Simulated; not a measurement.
# Tl2Cs2, a composed functional: a self-consistent calculation at fixed positions

Program: an electronic-structure code (development build), plane waves with its own PAW datasets. The cell is a known structure type with other elements put in, then strained and with its atoms displaced. It was generated, and needn't be a real material.

## Input

Lengths are in Å, energies in eV and positions fractional. Keys for the starting density, mixing and convergence are left out.

```yaml
crystal:
  lattice:
    - [4.496602, -0.022253, -0.071154]
    - [2.279674, -6.34481, -0.038129]
    - [0.081543, -0.002074, -5.047103]
  atoms:
    - { symbol: Tl, position: [0.385243, 0.222291, 0.745265] }
    - { symbol: Tl, position: [0.624912, 0.785566, 0.242944] }
    - { symbol: Cs, position: [0.127436, 0.728241, 0.759494] }
    - { symbol: Cs, position: [0.867847, 0.259905, 0.248184] }
kpoints:
  mp_grid: { grid: [3, 2, 2], shift: [0, 0, 0] }
magnetization:
  spin_polarized: false
scf:
  occupations: { method: fermi_dirac }
hamiltonian:
  pseudopotentials: { kind: paw }
  xc: { exchange: pbe, correlation: pbe, exx: { coeff: 0.42 } }
basis:
  ecutwfc: 420
```

## Result

The hybrid ran on the mesh above. Its free energy and density were then corrected to a 4×3×4 mesh, by adding the change that a PBE run showed between the two meshes.

- Free energy: -34242.1605 eV per cell, -8560.5401 eV per atom (its zero depends on the PAW datasets)
- Valence electrons: 44
- k-points at the start of the run: 8
- Spin: not polarised

Electrons near each atom are the smooth valence density's integral over a sphere (radii in Å: Tl 1.40, Cs 1.40). The spheres may overlap, only waves up to 11 Å⁻¹ are summed, and the values aren't ionic charges.

| Atom | Electrons |
|---|---|
| Tl 1 | 11.32 |
| Tl 2 | 11.32 |
| Cs 3 | 6.74 |
| Cs 4 | 6.73 |

Long-wave Fourier components of the smooth valence density, as its integral over the cell times exp(-iG·r), in electrons:

| h k l | d, Å | Re | Im |
|---|---|---|---|
| 0 1 0 | 6.333 | 3.07 | -0.16 |
| 0 0 1 | 5.045 | 0.56 | 0.00 |
| 1 1 0 | 4.249 | -8.60 | 1.20 |
| 1 0 0 | 4.223 | -6.77 | 0.53 |
| 0 1 1 | 3.947 | 8.25 | 0.10 |
| 0 1 -1 | 3.945 | -8.18 | 1.61 |
| 1 1 1 | 3.300 | -14.1 | 0.02 |
| 1 0 1 | 3.287 | 15.5 | 0.00 |
| 1 1 -1 | 3.202 | 13.6 | -0.41 |
| 1 0 -1 | 3.192 | -14.9 | 0.53 |
| 0 2 0 | 3.167 | -19.9 | 0.20 |
| 1 2 0 | 3.093 | 0.63 | -0.93 |
| 1 -1 0 | 3.062 | 2.49 | 0.06 |
| 0 2 1 | 2.683 | 5.17 | -0.02 |

This state isn't known to be the ground state.
